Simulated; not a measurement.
# LaCo2B2, r2SCAN: a self-consistent calculation at fixed positions

Program: an electronic-structure code (development build), plane waves with its own PAW datasets. The cell matches entry 1510997 of the Crystallography Open Database, at 1.020 times its volume per atom.

## Input

Lengths are in Å, energies in eV and positions fractional. Keys for the starting density, mixing and convergence are left out.

```yaml
crystal:
  lattice:
    - [0.0, 3.642952, 0.0]
    - [3.642952, 0.0, 0.0]
    - [1.821476, 1.821476, -5.145899]
  atoms:
    - { symbol: La, position: [0.0, 0.0, 0.0] }
    - { symbol: Co, position: [0.75, 0.25, 0.5] }
    - { symbol: Co, position: [0.25, 0.75, 0.5] }
    - { symbol: B, position: [0.375, 0.375, 0.25] }
    - { symbol: B, position: [0.625, 0.625, 0.75] }
kpoints:
  mp_grid: { grid: [5, 5, 4], shift: [0.5, 0.5, 0.5] }
magnetization:
  spin_polarized: false
scf:
  occupations: { method: fermi_dirac }
  lower_state_search: "off"
hamiltonian:
  pseudopotentials: { kind: paw }
  xc: r2scan
basis:
  ecutwfc: 500
```

## Result

- Free energy: -16841.2207 eV per cell, -3368.2441 eV per atom (its zero depends on the PAW datasets)
- Energy extrapolated to zero smearing: -16841.1644 eV per cell
- Valence electrons: 51
- k-points at the start of the run: 30
- Spin: not polarised

Electrons near each atom are the smooth valence density's integral over a sphere (radii in Å: La 1.40, Co 1.39, B 1.15). The spheres may overlap, only waves up to 11 Å⁻¹ are summed, and the values aren't ionic charges.

| Atom | Electrons |
|---|---|
| La 1 | 8.34 |
| Co 2 | 16.95 |
| Co 3 | 16.95 |
| B 4 | 2.63 |
| B 5 | 2.63 |

Long-wave Fourier components of the smooth valence density, as its integral over the cell times exp(-iG·r), in electrons:

| h k l | d, Å | Re | Im |
|---|---|---|---|
| 0 0 1 | 5.146 | -23.0 | 0.00 |
| 0 1 0 | 3.434 | 2.60 | 0.00 |
| 0 1 1 | 3.434 | 2.60 | 0.00 |
| 1 0 0 | 3.434 | 2.60 | 0.00 |
| 1 0 1 | 3.434 | 2.60 | 0.00 |
| 1 1 1 | 2.576 | -18.1 | 0.00 |
| 1 -1 0 | 2.576 | -18.1 | 0.00 |
| 0 0 2 | 2.573 | 23.8 | 0.00 |
| 0 1 2 | 2.498 | 4.07 | 0.00 |
| 0 1 -1 | 2.498 | 4.07 | 0.00 |
| 1 0 2 | 2.498 | 4.07 | 0.00 |
| 1 0 -1 | 2.498 | 4.07 | 0.00 |
| 1 1 0 | 2.304 | 23.6 | 0.00 |
| 1 1 2 | 2.304 | 23.6 | 0.00 |

This state isn't known to be the ground state.
